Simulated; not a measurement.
# Lu2Au3Cs, PBE: a self-consistent calculation at fixed positions

Program: an electronic-structure code (development build), plane waves with its own PAW datasets. The cell is a known structure type with other elements put in, at an estimated volume. It was generated, and needn't be a real material.

## Input

Lengths are in Å, energies in eV and positions fractional. Keys for the starting density, mixing and convergence are left out.

```yaml
crystal:
  lattice:
    - [6.351471, 0.0, 0.0]
    - [-3.175735, 5.500539, 0.0]
    - [0.0, 0.0, 5.263398]
  atoms:
    - { symbol: Lu, position: [0.6667, 0.3333, 0.3121] }
    - { symbol: Lu, position: [0.3333, 0.6667, 0.6879] }
    - { symbol: Au, position: [0.5, 0.0, 0.0] }
    - { symbol: Au, position: [0.0, 0.5, 0.0] }
    - { symbol: Au, position: [0.5, 0.5, 0.0] }
    - { symbol: Cs, position: [0.0, 0.0, 0.5] }
kpoints:
  mp_grid: { grid: [3, 3, 4], shift: [0.0, 0.0, 0.0] }
magnetization:
  spin_polarized: false
scf:
  occupations: { method: fermi_dirac }
  lower_state_search: "off"
hamiltonian:
  pseudopotentials: { kind: paw }
  xc: pbe
basis:
  ecutwfc: 420
```

## Result

- Free energy: -74581.0823 eV per cell, -12430.1804 eV per atom (its zero depends on the PAW datasets)
- Energy extrapolated to zero smearing: -74581.0391 eV per cell
- Valence electrons: 116
- k-points at the start of the run: 14
- Spin: not polarised

Electrons near each atom are the smooth valence density's integral over a sphere (radii in Å: Lu 1.40, Au 1.40, Cs 1.40). The spheres may overlap, only waves up to 11 Å⁻¹ are summed, and the values aren't ionic charges.

| Atom | Electrons |
|---|---|
| Lu 1 | 23.26 |
| Lu 2 | 23.26 |
| Au 3 | 18.01 |
| Au 4 | 18.01 |
| Au 5 | 18.00 |
| Cs 6 | 6.69 |

Long-wave Fourier components of the smooth valence density, as its integral over the cell times exp(-iG·r), in electrons:

| h k l | d, Å | Re | Im |
|---|---|---|---|
| 1 0 0 | 5.500 | -31.9 | 0.00 |
| 0 1 0 | 5.500 | -31.9 | 0.00 |
| 1 -1 0 | 5.500 | -31.9 | 0.00 |
| 0 0 1 | 5.263 | 26.2 | 0.00 |
| 0 1 1 | 3.803 | -41.8 | 0.00 |
| 0 1 -1 | 3.803 | 19.9 | 0.00 |
| 1 0 1 | 3.803 | 19.9 | 0.00 |
| 1 0 -1 | 3.803 | -41.8 | 0.00 |
| 1 -1 1 | 3.803 | -41.8 | 0.00 |
| 1 -1 -1 | 3.803 | 19.9 | 0.00 |
| 1 1 0 | 3.176 | 26.4 | 0.00 |
| 2 -1 0 | 3.176 | 26.4 | 0.00 |
| 1 -2 0 | 3.176 | 26.4 | 0.00 |
| 2 0 0 | 2.750 | 18.4 | 0.00 |

This state isn't known to be the ground state.
